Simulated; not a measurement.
# Pd4C4Cd2, PBE: a self-consistent calculation at fixed positions

Program: an electronic-structure code (development build), plane waves with its own PAW datasets. The cell is a known structure type with other elements put in, then strained and with its atoms displaced. It was generated, and needn't be a real material.

## Input

Lengths are in Å, energies in eV and positions fractional. Keys for the starting density, mixing and convergence are left out.

```yaml
crystal:
  lattice:
    - [6.731537, -0.0472, -0.035454]
    - [-0.0472, 6.457967, 0.138172]
    - [-0.016406, 0.063938, 3.04659]
  atoms:
    - { symbol: Pd, position: [0.375074, 0.872108, 0.981945] }
    - { symbol: Pd, position: [0.125786, 0.372962, 0.998706] }
    - { symbol: Pd, position: [0.633338, 0.126659, 0.00034] }
    - { symbol: Pd, position: [0.874279, 0.6318, 0.996249] }
    - { symbol: C, position: [0.167984, 0.672983, 0.495503] }
    - { symbol: C, position: [0.327972, 0.166628, 0.498992] }
    - { symbol: C, position: [0.823664, 0.335443, 0.503199] }
    - { symbol: C, position: [0.660929, 0.831728, 0.487369] }
    - { symbol: Cd, position: [0.000249, 0.001198, 0.00401] }
    - { symbol: Cd, position: [0.493572, 0.5046, 0.98857] }
kpoints:
  mp_grid: { grid: [3, 3, 6], shift: [0.5, 0.0, 0.5] }
magnetization:
  spin_polarized: false
scf:
  occupations: { method: fermi_dirac }
  lower_state_search: "off"
hamiltonian:
  pseudopotentials: { kind: paw }
  xc: pbe
basis:
  ecutwfc: 420
```

## Result

- Free energy: -45387.5941 eV per cell, -4538.7594 eV per atom (its zero depends on the PAW datasets)
- Energy extrapolated to zero smearing: -45387.5068 eV per cell
- Valence electrons: 128
- k-points at the start of the run: 27
- Spin: not polarised

Electrons near each atom are the smooth valence density's integral over a sphere (radii in Å: Pd 1.40, C 1.06, Cd 1.40). The spheres may overlap, only waves up to 11 Å⁻¹ are summed, and the values aren't ionic charges.

| Atom | Electrons |
|---|---|
| Pd 1 | 17.46 |
| Pd 2 | 17.42 |
| Pd 3 | 17.43 |
| Pd 4 | 17.41 |
| C 5 | 3.27 |
| C 6 | 3.26 |
| C 7 | 3.26 |
| C 8 | 3.28 |
| Cd 9 | 18.92 |
| Cd 10 | 18.90 |

Long-wave Fourier components of the smooth valence density, as its integral over the cell times exp(-iG·r), in electrons:

| h k l | d, Å | Re | Im |
|---|---|---|---|
| 1 0 0 | 6.731 | 0.30 | -0.21 |
| 0 1 0 | 6.453 | 0.37 | 0.92 |
| 1 -1 0 | 4.691 | 1.43 | 1.94 |
| 1 1 0 | 4.626 | 1.92 | 0.22 |
| 2 0 0 | 3.365 | 21.9 | 0.88 |
| 0 2 0 | 3.227 | 21.0 | -0.89 |
| 0 0 1 | 3.044 | 65.0 | 2.10 |
| 2 -1 0 | 3.001 | 26.4 | -2.51 |
| 2 1 0 | 2.967 | -27.2 | 0.55 |
| 1 -2 0 | 2.925 | -26.5 | -0.79 |
| 1 2 0 | 2.894 | 25.5 | -0.73 |
| 0 1 1 | 2.799 | -0.68 | -0.26 |
| 1 0 -1 | 2.784 | -0.29 | 1.70 |
| 1 0 1 | 2.763 | 1.39 | -1.83 |

This state isn't known to be the ground state.
